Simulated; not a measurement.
# SnVFe2, PBE with spin-orbit coupling: a self-consistent calculation at fixed positions

Program: an electronic-structure code (development build), plane waves with its own PAW datasets. The cell is a known structure type with other elements put in, at an estimated volume, with no exact symmetry. It was generated, and needn't be a real material.

## Input

Lengths are in Å, energies in eV and positions fractional. Keys for the starting density, mixing and convergence are left out.

```yaml
crystal:
  lattice:
    - [0.025422, 2.945646, 2.880804]
    - [2.948449, -0.012926, 2.919151]
    - [2.947509, 2.983053, -0.011986]
  atoms:
    - { symbol: Sn, position: [0.037519, 0.994863, 0.976089] }
    - { symbol: V, position: [0.490619, 0.493473, 0.503865] }
    - { symbol: Fe, position: [0.270316, 0.247406, 0.238663], spin: 3.11, spin_axis: [0.57197, 0.17259, 0.80191] }
    - { symbol: Fe, position: [0.75943, 0.737054, 0.753681], spin: 3.11, spin_axis: [-0.97917, -0.16977, 0.11142] }
kpoints:
  mp_grid: { grid: [5, 5, 5], shift: [0.0, 0.0, 0.5] }
magnetization:
  noncollinear: true
  spin_orbit: true
scf:
  occupations: { method: fermi_dirac }
hamiltonian:
  pseudopotentials: { kind: paw_fr }
  xc: pbe
basis:
  ecutwfc: 420
```

## Result

The moments were held by a constraint that the input above leaves out: spin_locking {"lock_directions": true}.

- Free energy: -17899.9717 eV per cell, -4474.9929 eV per atom (its zero depends on the PAW datasets)
- Energy extrapolated to zero smearing: -17899.8848 eV per cell
- Valence electrons: 59
- k-points at the start of the run: 125
- Spin: spinor wavefunctions
- Total spin moment of the cell: about (-0.2, 0.0, 0.5) μB

Electrons near each atom are the smooth valence density's integral over a sphere (radii in Å: Sn 1.40, V 1.40, Fe 1.40). The spheres may overlap, only waves up to 11 Å⁻¹ are summed, and the values aren't ionic charges. The spin moments are the program's own, under a smooth weight round each atom that overlaps its neighbours', so an atom can show some of a neighbour's spin and they needn't add up to the total.

| Atom | Electrons | Spin moment (x, y, z), μB |
|---|---|---|
| Sn 1 | 12.90 | 0.00, 0.00, 0.00 |
| V 2 | 12.55 | -0.06, 0.00, 0.13 |
| Fe 3 | 16.21 | 0.19, 0.06, 0.27 |
| Fe 4 | 16.23 | -0.34, -0.06, 0.04 |

Long-wave Fourier components of the smooth valence density, as the integral over the cell of the density times exp(-iG·r), in electrons:

| h k l | d, Å | Re | Im |
|---|---|---|---|
| 0 1 0 | 3.412 | -0.85 | -0.12 |
| 0 0 1 | 3.409 | 1.02 | 1.61 |
| 1 1 1 | 3.391 | 0.44 | -1.19 |
| 1 0 0 | 3.352 | -1.14 | -2.56 |
| 1 0 1 | 2.970 | -6.48 | 1.19 |
| 0 1 1 | 2.935 | -6.58 | -0.06 |
| 1 1 0 | 2.906 | -6.64 | 0.22 |
| 1 1 2 | 2.097 | 29.0 | 0.90 |
| 0 1 -1 | 2.095 | 28.9 | 0.17 |
| 1 -1 0 | 2.079 | 28.4 | -3.81 |
| 1 2 1 | 2.074 | 28.6 | 1.06 |
| 2 1 1 | 2.059 | 28.1 | -2.71 |
| 1 0 -1 | 2.055 | 27.8 | -3.55 |
| 1 0 2 | 1.797 | -1.35 | 0.26 |
